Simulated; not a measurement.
# Ni2Si2Ca, PBE: a self-consistent calculation at fixed positions

Program: an electronic-structure code (development build), plane waves with its own PAW datasets. The cell is strained, with displaced atoms. It was generated, and needn't be a real material.

## Input

Lengths are in Å, energies in eV and positions fractional. Keys for the starting density, mixing and convergence are left out.

```yaml
crystal:
  lattice:
    - [-0.025864, 3.994382, 0.079666]
    - [3.979378, -0.025864, 0.071261]
    - [1.890321, 1.887628, -5.13441]
  atoms:
    - { symbol: Ni, position: [0.260336, 0.756779, 0.49424] }
    - { symbol: Ni, position: [0.746476, 0.24807, 0.513373] }
    - { symbol: Si, position: [0.367096, 0.360813, 0.258644] }
    - { symbol: Si, position: [0.614981, 0.63614, 0.74347] }
    - { symbol: Ca, position: [0.014221, 0.984705, 0.998891] }
kpoints:
  mp_grid: { grid: [5, 5, 4], shift: [0.5, 0.0, 0.0] }
magnetization:
  spin_polarized: false
scf:
  occupations: { method: fermi_dirac }
  lower_state_search: "off"
hamiltonian:
  pseudopotentials: { kind: paw }
  xc: pbe
basis:
  ecutwfc: 420
```

## Result

- Free energy: -14770.8778 eV per cell, -2954.1756 eV per atom (its zero depends on the PAW datasets)
- Energy extrapolated to zero smearing: -14770.8239 eV per cell
- Valence electrons: 54
- k-points at the start of the run: 51
- Spin: not polarised

Electrons near each atom are the smooth valence density's integral over a sphere (radii in Å: Ni 1.38, Si 1.40, Ca 1.40). The spheres may overlap, only waves up to 11 Å⁻¹ are summed, and the values aren't ionic charges.

| Atom | Electrons |
|---|---|
| Ni 1 | 17.79 |
| Ni 2 | 17.77 |
| Si 3 | 3.47 |
| Si 4 | 3.53 |
| Ca 5 | 8.49 |

Long-wave Fourier components of the smooth valence density, as its integral over the cell times exp(-iG·r), in electrons:

| h k l | d, Å | Re | Im |
|---|---|---|---|
| 0 0 1 | 5.205 | -24.8 | 0.84 |
| 1 0 0 | 3.777 | 2.78 | -0.72 |
| 0 1 0 | 3.759 | 5.14 | 0.61 |
| 1 0 1 | 3.680 | 3.76 | -0.64 |
| 0 1 1 | 3.673 | 5.01 | 0.63 |
| 1 -1 0 | 2.837 | -19.5 | -0.73 |
| 1 1 1 | 2.798 | -19.3 | 1.79 |
| 1 0 -1 | 2.671 | 8.75 | -0.41 |
| 0 1 -1 | 2.661 | 3.89 | 0.45 |
| 0 0 2 | 2.602 | 28.5 | -1.11 |
| 0 1 2 | 2.571 | 3.35 | 0.68 |
| 1 0 2 | 2.570 | 7.66 | -0.45 |
| 1 1 0 | 2.519 | 29.3 | -0.89 |
| 1 -1 -1 | 2.494 | 29.1 | -0.46 |

This state isn't known to be the ground state.
